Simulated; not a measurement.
# BeO, PBE: a self-consistent calculation at fixed positions

Program: an electronic-structure code (development build), plane waves with its own PAW datasets. The cell is a known structure type with other elements put in, then strained and with its atoms displaced. It was generated, and needn't be a real material.

## Input

Lengths are in Å, energies in eV and positions fractional. Keys for the starting density, mixing and convergence are left out.

```yaml
crystal:
  lattice:
    - [-0.015335, 2.007564, 1.998006]
    - [1.987571, -7.0e-05, 1.98274]
    - [1.950848, 1.955576, 0.036653]
  atoms:
    - { symbol: Be, position: [0.990297, 0.000751, 0.001645] }
    - { symbol: O, position: [0.241681, 0.259966, 0.24762] }
kpoints:
  mp_grid: { grid: [8, 8, 8], shift: [0.5, 0.5, 0.0] }
magnetization:
  spin_polarized: false
scf:
  occupations: { method: cold, width: 0.0117 }
  lower_state_search: "off"
hamiltonian:
  pseudopotentials: { kind: paw }
  xc: pbe
basis:
  ecutwfc: 420
```

## Result

- Free energy: -663.0936 eV per cell, -331.5468 eV per atom (its zero depends on the PAW datasets)
- Energy extrapolated to zero smearing: -663.0936 eV per cell
- Valence electrons: 8
- k-points at the start of the run: 256
- Spin: not polarised

Electrons near each atom are the smooth valence density's integral over a sphere (radii in Å: Be 1.31, O 0.95). The spheres may overlap, only waves up to 11 Å⁻¹ are summed, and the values aren't ionic charges.

| Atom | Electrons |
|---|---|
| Be 1 | 3.63 |
| O 2 | 5.85 |

Long-wave Fourier components of the smooth valence density, as the integral over the cell of the density times exp(-iG·r), in electrons:

| h k l | d, Å | Re | Im |
|---|---|---|---|
| 1 0 0 | 2.314 | 0.40 | -3.68 |
| 1 1 1 | 2.291 | 0.18 | 3.66 |
| 0 1 0 | 2.291 | -0.03 | -3.64 |
| 0 0 1 | 2.234 | 0.23 | -3.54 |
| 1 0 1 | 1.981 | -2.91 | -0.19 |
| 0 1 1 | 1.976 | -2.91 | 0.15 |
| 1 1 0 | 1.971 | -2.90 | 0.03 |
| 1 -1 0 | 1.418 | 1.51 | 0.18 |
| 2 1 1 | 1.416 | 1.52 | 0.08 |
| 1 2 1 | 1.404 | 1.48 | -0.09 |
| 1 0 -1 | 1.388 | 1.43 | 0.05 |
| 1 1 2 | 1.381 | 1.41 | 0.03 |
| 0 1 -1 | 1.379 | 1.40 | -0.11 |
| 2 0 1 | 1.210 | -0.18 | 0.96 |

This state isn't known to be the ground state.
